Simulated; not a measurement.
# O4Pt3, a composed functional: a self-consistent calculation at fixed positions

Program: an electronic-structure code (development build), plane waves with its own PAW datasets. The cell is strained, with displaced atoms. It was generated, and needn't be a real material.

## Input

Lengths are in Å, energies in eV and positions fractional. Keys for the starting density, mixing and convergence are left out.

```yaml
crystal:
  lattice:
    - [-3.0082, 3.020503, 3.145631]
    - [3.063201, -3.08526, 3.265391]
    - [3.025244, 3.102305, -3.210389]
  atoms:
    - { symbol: O, position: [0.484401, 0.490358, 0.531646] }
    - { symbol: O, position: [0.931618, 0.000974, 0.466185] }
    - { symbol: O, position: [0.429513, 0.993665, 0.968908] }
    - { symbol: O, position: [0.945123, 0.483791, 0.978821] }
    - { symbol: Pt, position: [0.956276, 0.473864, 0.525431] }
    - { symbol: Pt, position: [0.491209, 0.99269, 0.471452] }
    - { symbol: Pt, position: [0.52294, 0.473765, 0.999495] }
kpoints:
  mp_grid: { grid: [4, 4, 4], shift: [0.5, 0.5, 0.0] }
magnetization:
  spin_polarized: false
scf:
  occupations: { method: fermi_dirac }
  lower_state_search: "off"
hamiltonian:
  pseudopotentials: { kind: paw }
  xc: { exchange: r2scan, correlation: pbe }
basis:
  ecutwfc: 500
```

## Result

- Free energy: -39857.9587 eV per cell, -5693.9941 eV per atom (its zero depends on the PAW datasets)
- Energy extrapolated to zero smearing: -39857.7653 eV per cell
- Valence electrons: 78
- k-points at the start of the run: 32
- Spin: not polarised

Electrons near each atom are the smooth valence density's integral over a sphere (radii in Å: O 0.95, Pt 1.40). The spheres may overlap, only waves up to 11 Å⁻¹ are summed, and the values aren't ionic charges.

| Atom | Electrons |
|---|---|
| O 1 | 5.29 |
| O 2 | 5.31 |
| O 3 | 5.28 |
| O 4 | 5.33 |
| Pt 5 | 16.31 |
| Pt 6 | 16.31 |
| Pt 7 | 16.35 |

Long-wave Fourier components of the smooth valence density, as the integral over the cell of the density times exp(-iG·r), in electrons:

| h k l | d, Å | Re | Im |
|---|---|---|---|
| 0 1 -1 | 4.473 | -14.3 | 5.88 |
| 0 1 0 | 4.454 | -13.4 | -4.62 |
| 1 0 0 | 4.382 | -14.4 | 6.22 |
| 1 0 -1 | 4.375 | -12.5 | -5.28 |
| 0 0 1 | 4.329 | -13.2 | 1.40 |
| 1 -1 0 | 4.304 | -14.1 | -6.69 |
| 1 1 -1 | 3.205 | 14.7 | 0.45 |
| 1 -1 1 | 3.061 | 16.4 | -7.86 |
| 1 -1 -1 | 3.044 | 14.3 | -5.69 |
| 0 2 -1 | 2.604 | -8.44 | -1.11 |
| 1 1 -2 | 2.578 | -6.89 | -2.86 |
| 1 1 0 | 2.573 | -7.85 | -5.92 |
| 2 0 -1 | 2.538 | -7.63 | -7.28 |
| 1 -2 1 | 2.534 | -6.79 | 3.23 |

This state isn't known to be the ground state.
